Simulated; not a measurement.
# Ni7, PBEsol: a self-consistent calculation at fixed positions

Program: an electronic-structure code (development build), plane waves with its own PAW datasets. The system is an isolated atom, molecule or cluster in a periodic box.

## Input

Lengths are in Å, energies in eV and positions fractional. Keys for the starting density, mixing and convergence are left out.

```yaml
crystal:
  lattice:
    - [15.308626, 0.0, 0.0]
    - [0.0, 15.512973, 0.0]
    - [0.0, 0.0, 14.001673]
  atoms:
    - { symbol: Ni, position: [0.511533755, 0.348824464, 0.43971655] }
    - { symbol: Ni, position: [0.646519237, 0.424318196, 0.50246553] }
    - { symbol: Ni, position: [0.527366528, 0.378549188, 0.613524433] }
    - { symbol: Ni, position: [0.488259758, 0.651175536, 0.566090418] }
    - { symbol: Ni, position: [0.500029187, 0.499171963, 0.499980137] }
    - { symbol: Ni, position: [0.353480763, 0.573545038, 0.50280845] }
    - { symbol: Ni, position: [0.471250323, 0.619827965, 0.386475567] }
kpoints:
  mp_grid: { grid: [1, 1, 1], shift: [0.0, 0.0, 0.0] }
magnetization:
  spin_polarized: false
scf:
  occupations: { method: fermi_dirac }
  lower_state_search: "off"
hamiltonian:
  pseudopotentials: { kind: paw }
  xc: pbesol
basis:
  ecutwfc: 420
```

## Result

- Free energy: -40613.5250 eV per cell, -5801.9321 eV per atom (its zero depends on the PAW datasets)
- Energy extrapolated to zero smearing: -40613.0004 eV per cell
- Valence electrons: 126
- k-points at the start of the run: 1
- Spin: not polarised

Electrons near each atom are the smooth valence density's integral over a sphere (radii in Å: Ni 1.38). The spheres may overlap, only waves up to 11 Å⁻¹ are summed, and the values aren't ionic charges.

| Atom | Electrons |
|---|---|
| Ni 1 | 17.12 |
| Ni 2 | 17.11 |
| Ni 3 | 17.13 |
| Ni 4 | 17.09 |
| Ni 5 | 17.36 |
| Ni 6 | 17.10 |
| Ni 7 | 17.10 |

Long-wave Fourier components of the smooth valence density, as its integral over the cell times exp(-iG·r), in electrons:

| h k l | d, Å | Re | Im |
|---|---|---|---|
| 0 1 0 | 15.513 | -96.1 | -0.43 |
| 1 0 0 | 15.309 | -110 | -0.17 |
| 0 0 1 | 14.002 | -113 | 1.18 |
| 1 1 0 | 10.896 | 101 | 0.59 |
| 1 -1 0 | 10.896 | 63.2 | -0.14 |
| 0 1 1 | 10.394 | 91.6 | -0.18 |
| 0 1 -1 | 10.394 | 82.1 | 1.37 |
| 1 0 1 | 10.332 | 94.2 | -0.84 |
| 1 0 -1 | 10.332 | 100 | 1.07 |
| 1 1 1 | 8.599 | -93.1 | 0.08 |
| 1 1 -1 | 8.599 | -88.7 | -1.48 |
| 1 -1 1 | 8.599 | -49.1 | 0.72 |
| 1 -1 -1 | 8.599 | -62.6 | -0.04 |
| 0 2 0 | 7.756 | 28.4 | 0.47 |

This state isn't known to be the ground state.
